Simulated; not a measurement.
# As4Te6, r2SCAN: a self-consistent calculation at fixed positions

Program: an electronic-structure code (development build), plane waves with its own PAW datasets. The cell is strained, with displaced atoms. It was generated, and needn't be a real material.

## Input

Lengths are in Å, energies in eV and positions fractional. Keys for the starting density, mixing and convergence are left out.

```yaml
crystal:
  lattice:
    - [-0.037362, 4.135184, 0.026722]
    - [7.296289, -2.134299, 0.018251]
    - [0.841862, -0.073662, -9.839209]
  atoms:
    - { symbol: As, position: [0.611343, 0.227924, 0.550116] }
    - { symbol: As, position: [0.399971, 0.781152, 0.438898] }
    - { symbol: As, position: [0.21942, 0.419666, 0.876873] }
    - { symbol: As, position: [0.715171, 0.600135, 0.162803] }
    - { symbol: Te, position: [0.996822, 0.036472, 0.706611] }
    - { symbol: Te, position: [0.983827, 0.925892, 0.302994] }
    - { symbol: Te, position: [0.822873, 0.559737, 0.664507] }
    - { symbol: Te, position: [0.21751, 0.445116, 0.351396] }
    - { symbol: Te, position: [0.378686, 0.748221, 0.966321] }
    - { symbol: Te, position: [0.698494, 0.270736, 0.030705] }
kpoints:
  mp_grid: { grid: [5, 3, 2], shift: [0.0, 0.5, 0.5] }
magnetization:
  spin_polarized: false
scf:
  occupations: { method: fermi_dirac, width: 0.1282 }
  lower_state_search: "off"
hamiltonian:
  pseudopotentials: { kind: paw }
  xc: r2scan
basis:
  ecutwfc: 500
```

## Result

- Free energy: -61426.4143 eV per cell, -6142.6414 eV per atom (its zero depends on the PAW datasets)
- Energy extrapolated to zero smearing: -61426.3822 eV per cell
- Valence electrons: 156
- k-points at the start of the run: 15
- Spin: not polarised

Electrons near each atom are the smooth valence density's integral over a sphere (radii in Å: As 1.40, Te 1.40). The spheres may overlap, only waves up to 11 Å⁻¹ are summed, and the values aren't ionic charges.

| Atom | Electrons |
|---|---|
| As 1 | 13.74 |
| As 2 | 13.91 |
| As 3 | 13.90 |
| As 4 | 13.82 |
| Te 5 | 13.96 |
| Te 6 | 14.10 |
| Te 7 | 14.01 |
| Te 8 | 14.06 |
| Te 9 | 14.06 |
| Te 10 | 14.08 |

Long-wave Fourier components of the smooth valence density, as its integral over the cell times exp(-iG·r), in electrons:

| h k l | d, Å | Re | Im |
|---|---|---|---|
| 0 0 1 | 9.842 | -5.30 | -1.69 |
| 0 1 0 | 7.253 | -20.7 | 5.00 |
| 0 1 1 | 6.078 | 2.07 | 0.62 |
| 0 1 -1 | 5.626 | -28.3 | -2.65 |
| 0 0 2 | 4.921 | 6.50 | 5.28 |
| 0 1 2 | 4.234 | -13.3 | -8.35 |
| 1 -1 0 | 3.994 | -0.49 | 5.48 |
| 1 0 0 | 3.958 | -0.20 | 4.02 |
| 0 1 -2 | 3.928 | 5.19 | -5.94 |
| 1 -1 -1 | 3.747 | -1.82 | 12.0 |
| 1 0 1 | 3.684 | -4.83 | 6.67 |
| 1 0 -1 | 3.661 | -4.30 | -5.00 |
| 1 -1 1 | 3.657 | -0.73 | 1.29 |
| 0 2 0 | 3.627 | -0.52 | 5.92 |

This state isn't known to be the ground state.
